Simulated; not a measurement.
# Rb2Br6W, r2SCAN +U: a self-consistent calculation at fixed positions

Program: an electronic-structure code (development build), plane waves with its own PAW datasets. The cell is a slab in vacuum. It was generated, and needn't be a real material.

## Input

Lengths are in Å, energies in eV and positions fractional. Keys for the starting density, mixing and convergence are left out.

```yaml
crystal:
  lattice:
    - [7.645353, 0.0, 0.0]
    - [3.758769, -6.501519, 0.0]
    - [0.0, 0.0, 20.46798958]
  atoms:
    - { symbol: Rb, position: [0.454081, 0.524762, 0.58055399] }
    - { symbol: Rb, position: [0.870687, 0.795234, 0.43102424] }
    - { symbol: Br, position: [0.328129, 0.327631, 0.4152826] }
    - { symbol: Br, position: [0.522137, 0.031534, 0.55737089] }
    - { symbol: Br, position: [0.043304, 0.987235, 0.55572943] }
    - { symbol: Br, position: [0.901193, 0.301912, 0.42889083] }
    - { symbol: Br, position: [0.020135, 0.445439, 0.5847174] }
    - { symbol: Br, position: [0.351702, 0.849875, 0.43047816] }
    - { symbol: W, position: [0.170385, 0.177733, 0.49752167] }
kpoints:
  mp_grid: { grid: [3, 3, 1], shift: [0.0, 0.0, 0.0] }
magnetization:
  spin_polarized: false
scf:
  occupations: { method: gaussian, width: 0.1629 }
  lower_state_search: "off"
hamiltonian:
  pseudopotentials: { kind: paw }
  xc: r2scan
  hubbard:
    projectors: all-electron-ortho-atomic
    sites: [{ species: W, l: d, u_eff: 3.44 }]
efield:
  axis: 3
  dipole_correction: true
basis:
  ecutwfc: 500
```

## Result

- Free energy: -33716.3356 eV per cell, -3746.2595 eV per atom (its zero depends on the PAW datasets)
- Energy extrapolated to zero smearing: -33716.3356 eV per cell
- Valence electrons: 74
- k-points at the start of the run: 5
- Spin: not polarised

Electrons near each atom are the smooth valence density's integral over a sphere (radii in Å: Rb 1.40, Br 1.40, W 1.40). The spheres may overlap, only waves up to 11 Å⁻¹ are summed, and the values aren't ionic charges.

| Atom | Electrons |
|---|---|
| Rb 1 | 7.43 |
| Rb 2 | 7.44 |
| Br 3 | 6.13 |
| Br 4 | 6.14 |
| Br 5 | 6.24 |
| Br 6 | 6.30 |
| Br 7 | 6.17 |
| Br 8 | 6.17 |
| W 9 | 12.41 |

Eigenvalues of the Hubbard occupation matrices (for one spin):

- W 9 5d: 0.21 0.23 0.39 0.43 0.98

Long-wave Fourier components of the smooth valence density, as its integral over the cell times exp(-iG·r), in electrons:

| h k l | d, Å | Re | Im |
|---|---|---|---|
| 0 0 1 | 20.468 | -66.6 | -0.76 |
| 0 0 2 | 10.234 | 47.3 | 1.26 |
| 0 0 3 | 6.823 | -22.8 | -1.38 |
| 1 0 0 | 6.619 | 7.82 | -15.4 |
| 1 1 0 | 6.562 | -8.82 | -9.18 |
| 0 1 0 | 6.502 | 5.02 | -11.2 |
| 1 0 1 | 6.298 | -7.21 | 12.7 |
| 1 0 -1 | 6.298 | -7.91 | 16.1 |
| 1 1 1 | 6.249 | 8.27 | 11.5 |
| 1 1 -1 | 6.249 | 8.24 | 6.88 |
| 0 1 1 | 6.196 | -5.41 | 8.30 |
| 0 1 -1 | 6.196 | -6.33 | 12.9 |
| 1 0 2 | 5.558 | 6.04 | -8.51 |
| 1 0 -2 | 5.558 | 7.67 | -14.9 |

This state isn't known to be the ground state.
